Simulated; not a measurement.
# Ir6Cd2, a composed functional: a self-consistent calculation at fixed positions

Program: an electronic-structure code (development build), plane waves with its own PAW datasets. The cell is a known structure type with other elements put in, then strained and with its atoms displaced. It was generated, and needn't be a real material.

## Input

Lengths are in Å, energies in eV and positions fractional. Keys for the starting density, mixing and convergence are left out.

```yaml
crystal:
  lattice:
    - [-0.075296, 0.012302, 6.096186]
    - [4.970752, -3.483532, 2.980451]
    - [5.022839, 3.450756, -3.101707]
  atoms:
    - { symbol: Ir, position: [0.482137, 0.017258, 0.505455] }
    - { symbol: Ir, position: [0.017495, 0.025171, 0.512] }
    - { symbol: Ir, position: [0.521296, 0.479485, 0.018198] }
    - { symbol: Ir, position: [0.001075, 0.484165, 0.998977] }
    - { symbol: Cd, position: [0.501707, 0.007614, 0.01765] }
    - { symbol: Ir, position: [0.457525, 0.512868, 0.495071] }
    - { symbol: Ir, position: [0.999714, 0.491114, 0.487155] }
    - { symbol: Cd, position: [0.018618, 0.986738, 0.015106] }
kpoints:
  mp_grid: { grid: [4, 3, 3], shift: [0.0, 0.0, 0.5] }
magnetization:
  spin_polarized: false
scf:
  occupations: { method: gaussian, width: 0.1778 }
  lower_state_search: "off"
hamiltonian:
  pseudopotentials: { kind: paw }
  xc:
    exchange: { pbe: { weight: 1.0, kappa: 0.752, mu: 0.122 } }
    correlation: pbe
basis:
  ecutwfc: 420
```

## Result

- Free energy: -87010.5746 eV per cell, -10876.3218 eV per atom (its zero depends on the PAW datasets)
- Energy extrapolated to zero smearing: -87010.4247 eV per cell
- Valence electrons: 142
- k-points at the start of the run: 19
- Spin: not polarised

Electrons near each atom are the smooth valence density's integral over a sphere (radii in Å: Ir 1.40, Cd 1.40). The spheres may overlap, only waves up to 11 Å⁻¹ are summed, and the values aren't ionic charges.

| Atom | Electrons |
|---|---|
| Ir 1 | 15.28 |
| Ir 2 | 15.29 |
| Ir 3 | 15.27 |
| Ir 4 | 15.26 |
| Cd 5 | 18.46 |
| Ir 6 | 15.25 |
| Ir 7 | 15.26 |
| Cd 8 | 18.45 |

Long-wave Fourier components of the smooth valence density, as its integral over the cell times exp(-iG·r), in electrons:

| h k l | d, Å | Re | Im |
|---|---|---|---|
| 0 1 0 | 5.721 | 6.14 | -6.19 |
| 0 0 1 | 5.686 | 6.07 | -5.19 |
| 1 0 -1 | 5.261 | -0.40 | 4.95 |
| 1 1 0 | 5.147 | -0.64 | -2.93 |
| 0 1 1 | 4.996 | 6.54 | 1.80 |
| 1 0 0 | 4.590 | 0.48 | -6.54 |
| 1 1 -1 | 4.572 | 0.35 | 1.14 |
| 0 1 -1 | 3.473 | 6.91 | -0.01 |
| 1 -1 -1 | 3.419 | 0.20 | -7.58 |
| 1 0 -2 | 3.397 | 0.58 | -8.81 |
| 1 2 0 | 3.350 | -1.00 | -0.36 |
| 1 1 1 | 3.342 | 0.84 | 0.69 |
| 2 1 -1 | 3.047 | 6.82 | 4.65 |
| 0 2 1 | 3.011 | 7.76 | 7.24 |

This state isn't known to be the ground state.
